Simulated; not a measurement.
# Sr4Pd4Os2, PBE: a self-consistent calculation at fixed positions

Program: an electronic-structure code (development build), plane waves with its own PAW datasets. The cell is a known structure type with other elements put in, then strained and with its atoms displaced. It was generated, and needn't be a real material.

## Input

Lengths are in Å, energies in eV and positions fractional. Keys for the starting density, mixing and convergence are left out.

```yaml
crystal:
  lattice:
    - [-5.135909, 0.015204, 2.947561]
    - [5.129978, -0.016237, 2.93734]
    - [-0.026486, 7.612706, 2.941119]
  atoms:
    - { symbol: Sr, position: [0.246772, 0.64284, 0.108263] }
    - { symbol: Sr, position: [0.7645, 0.438537, 0.855778] }
    - { symbol: Sr, position: [0.422458, 0.586985, 0.600604] }
    - { symbol: Sr, position: [0.098191, 0.969168, 0.433584] }
    - { symbol: Pd, position: [0.784366, 0.103703, 0.235821] }
    - { symbol: Pd, position: [0.32651, 0.018242, 0.751562] }
    - { symbol: Pd, position: [0.797059, 0.984352, 0.740657] }
    - { symbol: Pd, position: [0.797185, 0.591032, 0.237957] }
    - { symbol: Os, position: [0.024341, 0.998665, 0.995879] }
    - { symbol: Os, position: [0.746072, 0.256406, 0.506375] }
kpoints:
  mp_grid: { grid: [4, 4, 3], shift: [0.5, 0.0, 0.5] }
magnetization:
  spin_polarized: false
scf:
  occupations: { method: fermi_dirac }
  lower_state_search: "off"
hamiltonian:
  pseudopotentials: { kind: paw }
  xc: pbe
basis:
  ecutwfc: 420
```

## Result

- Free energy: -64835.9207 eV per cell, -6483.5921 eV per atom (its zero depends on the PAW datasets)
- Energy extrapolated to zero smearing: -64835.7875 eV per cell
- Valence electrons: 144
- k-points at the start of the run: 24
- Spin: not polarised

Electrons near each atom are the smooth valence density's integral over a sphere (radii in Å: Sr 1.40, Pd 1.40, Os 1.40). The spheres may overlap, only waves up to 11 Å⁻¹ are summed, and the values aren't ionic charges.

| Atom | Electrons |
|---|---|
| Sr 1 | 8.26 |
| Sr 2 | 8.14 |
| Sr 3 | 8.14 |
| Sr 4 | 8.16 |
| Pd 5 | 17.43 |
| Pd 6 | 17.66 |
| Pd 7 | 17.50 |
| Pd 8 | 17.61 |
| Os 9 | 14.93 |
| Os 10 | 14.95 |

Long-wave Fourier components of the smooth valence density, as its integral over the cell times exp(-iG·r), in electrons:

| h k l | d, Å | Re | Im |
|---|---|---|---|
| 0 0 1 | 7.613 | -0.86 | 3.99 |
| 1 -1 0 | 5.133 | -2.44 | -5.04 |
| 1 0 1 | 4.848 | 31.4 | -23.6 |
| 0 1 0 | 4.842 | 31.6 | -5.97 |
| 1 0 0 | 4.840 | 17.7 | 33.7 |
| 0 1 1 | 4.832 | 7.41 | 33.3 |
| 1 -1 1 | 4.268 | 11.7 | 0.80 |
| 1 -1 -1 | 4.244 | 9.26 | -6.03 |
| 0 0 2 | 3.807 | -26.1 | -7.49 |
| 1 0 2 | 3.606 | 3.20 | -15.1 |
| 0 1 -1 | 3.604 | 0.52 | -10.9 |
| 1 0 -1 | 3.596 | -5.20 | 6.21 |
| 0 1 2 | 3.592 | -5.30 | -0.31 |
| 1 -1 2 | 3.067 | 19.1 | 2.00 |

This state isn't known to be the ground state.
